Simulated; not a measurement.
# CsO2Cu3, r2SCAN +U: a self-consistent calculation at fixed positions

Program: an electronic-structure code (development build), plane waves with its own PAW datasets. The cell matches entry 1534985 of the Crystallography Open Database, at 1.044 times its volume per atom.

## Input

Lengths are in Å, energies in eV and positions fractional. Keys for the starting density, mixing and convergence are left out.

```yaml
crystal:
  lattice:
    - [5.32524286, 0.0, 0.0]
    - [-2.66262143, 4.61179218, 0.0]
    - [0.0, 0.0, 5.5199946]
  atoms:
    - { symbol: Cs, position: [0.0, 0.0, 0.5] }
    - { symbol: O, position: [0.3333, 0.6667, 0.19] }
    - { symbol: O, position: [0.6667, 0.3333, 0.81] }
    - { symbol: Cu, position: [0.5, 0.5, 0.0] }
    - { symbol: Cu, position: [0.5, 0.0, 0.0] }
    - { symbol: Cu, position: [0.0, 0.5, 0.0] }
kpoints:
  mp_grid: { grid: [4, 4, 3], shift: [0.0, 0.0, 0.0] }
magnetization:
  spin_polarized: true
scf:
  occupations: { method: fermi_dirac }
hamiltonian:
  pseudopotentials: { kind: paw }
  xc: r2scan
  hubbard:
    projectors: all-electron-ortho-atomic
    sites: [{ species: Cu, l: d, u: 5.59, j: 0.74 }]
basis:
  ecutwfc: 500
```

## Result

- Free energy: -26714.4486 eV per cell, -4452.4081 eV per atom (its zero depends on the PAW datasets)
- Energy extrapolated to zero smearing: -26714.4486 eV per cell
- Valence electrons: 78
- k-points at the start of the run: 17
- Spin: collinear, with every site's spin moment under 0.01 μB

Electrons near each atom are the smooth valence density's integral over a sphere (radii in Å: Cs 1.40, O 0.95, Cu 1.40). The spheres may overlap, only waves up to 11 Å⁻¹ are summed, and the values aren't ionic charges.

| Atom | Electrons |
|---|---|
| Cs 1 | 6.68 |
| O 2 | 5.67 |
| O 3 | 5.67 |
| Cu 4 | 19.07 |
| Cu 5 | 19.07 |
| Cu 6 | 19.07 |

Long-wave Fourier components of the smooth valence density, as its integral over the cell times exp(-iG·r), in electrons:

| h k l | d, Å | Re | Im |
|---|---|---|---|
| 0 0 1 | 5.520 | 50.0 | 0.00 |
| 1 -1 0 | 4.612 | -16.8 | 0.00 |
| 0 1 0 | 4.612 | -16.8 | 0.00 |
| 1 0 0 | 4.612 | -16.8 | 0.00 |
| 1 -1 1 | 3.539 | -13.4 | 0.00 |
| 1 -1 -1 | 3.539 | -29.2 | 0.00 |
| 0 1 1 | 3.539 | -13.3 | 0.00 |
| 0 1 -1 | 3.539 | -29.2 | 0.00 |
| 1 0 1 | 3.539 | -29.2 | 0.00 |
| 1 0 -1 | 3.539 | -13.3 | 0.00 |
| 0 0 2 | 2.760 | 38.3 | 0.00 |
| 1 -2 0 | 2.663 | -3.38 | 0.00 |
| 2 -1 0 | 2.663 | -3.38 | 0.00 |
| 1 1 0 | 2.663 | -3.38 | 0.00 |

This state isn't known to be the ground state.
